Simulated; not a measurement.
# Se4Lu2, a composed functional: a self-consistent calculation at fixed positions

Program: an electronic-structure code (development build), plane waves with its own PAW datasets. The cell is a known structure type with other elements put in, at an estimated volume. It was generated, and needn't be a real material.

## Input

Lengths are in Å, energies in eV and positions fractional. Keys for the starting density, mixing and convergence are left out.

```yaml
crystal:
  lattice:
    - [4.042316, 0.0, 0.0]
    - [0.0, 4.042316, 0.0]
    - [0.0, 0.0, 8.259313]
  atoms:
    - { symbol: Se, position: [0.0, 0.0, 0.0] }
    - { symbol: Se, position: [0.5, 0.5, 0.0] }
    - { symbol: Se, position: [0.5, 0.0, 0.63] }
    - { symbol: Se, position: [0.0, 0.5, 0.37] }
    - { symbol: Lu, position: [0.5, 0.0, 0.27] }
    - { symbol: Lu, position: [0.0, 0.5, 0.73] }
kpoints:
  mp_grid: { grid: [5, 5, 2], shift: [0.5, 0.5, 0.0] }
magnetization:
  spin_polarized: false
scf:
  occupations: { method: fermi_dirac }
  lower_state_search: "off"
hamiltonian:
  pseudopotentials: { kind: paw }
  xc: { exchange: r2scan, correlation: pbe }
basis:
  ecutwfc: 500
```

## Result

- Free energy: -51403.6717 eV per cell, -8567.2786 eV per atom (its zero depends on the PAW datasets)
- Energy extrapolated to zero smearing: -51403.6567 eV per cell
- Valence electrons: 114
- k-points at the start of the run: 12
- Spin: not polarised

Electrons near each atom are the smooth valence density's integral over a sphere (radii in Å: Se 1.40, Lu 1.40). The spheres may overlap, only waves up to 11 Å⁻¹ are summed, and the values aren't ionic charges.

| Atom | Electrons |
|---|---|
| Se 1 | 15.01 |
| Se 2 | 15.01 |
| Se 3 | 15.17 |
| Se 4 | 15.17 |
| Lu 5 | 22.66 |
| Lu 6 | 22.66 |

Long-wave Fourier components of the smooth valence density, as its integral over the cell times exp(-iG·r), in electrons:

| h k l | d, Å | Re | Im |
|---|---|---|---|
| 0 0 1 | 8.259 | 3.56 | 0.00 |
| 0 0 2 | 4.130 | -14.5 | 0.00 |
| 0 1 1 | 3.631 | 0.00 | -19.6 |
| 0 1 -1 | 3.631 | 0.00 | 19.6 |
| 1 0 1 | 3.631 | 0.00 | 19.6 |
| 1 0 -1 | 3.631 | 0.00 | -19.6 |
| 0 1 2 | 2.889 | 0.00 | -13.0 |
| 0 1 -2 | 2.889 | 0.00 | 13.0 |
| 1 0 2 | 2.889 | 0.00 | 13.0 |
| 1 0 -2 | 2.889 | 0.00 | -13.0 |
| 1 1 0 | 2.858 | -33.4 | 0.00 |
| 1 -1 0 | 2.858 | -33.4 | 0.00 |
| 0 0 3 | 2.753 | 48.2 | 0.00 |
| 1 1 1 | 2.701 | 38.2 | 0.00 |

This state isn't known to be the ground state.
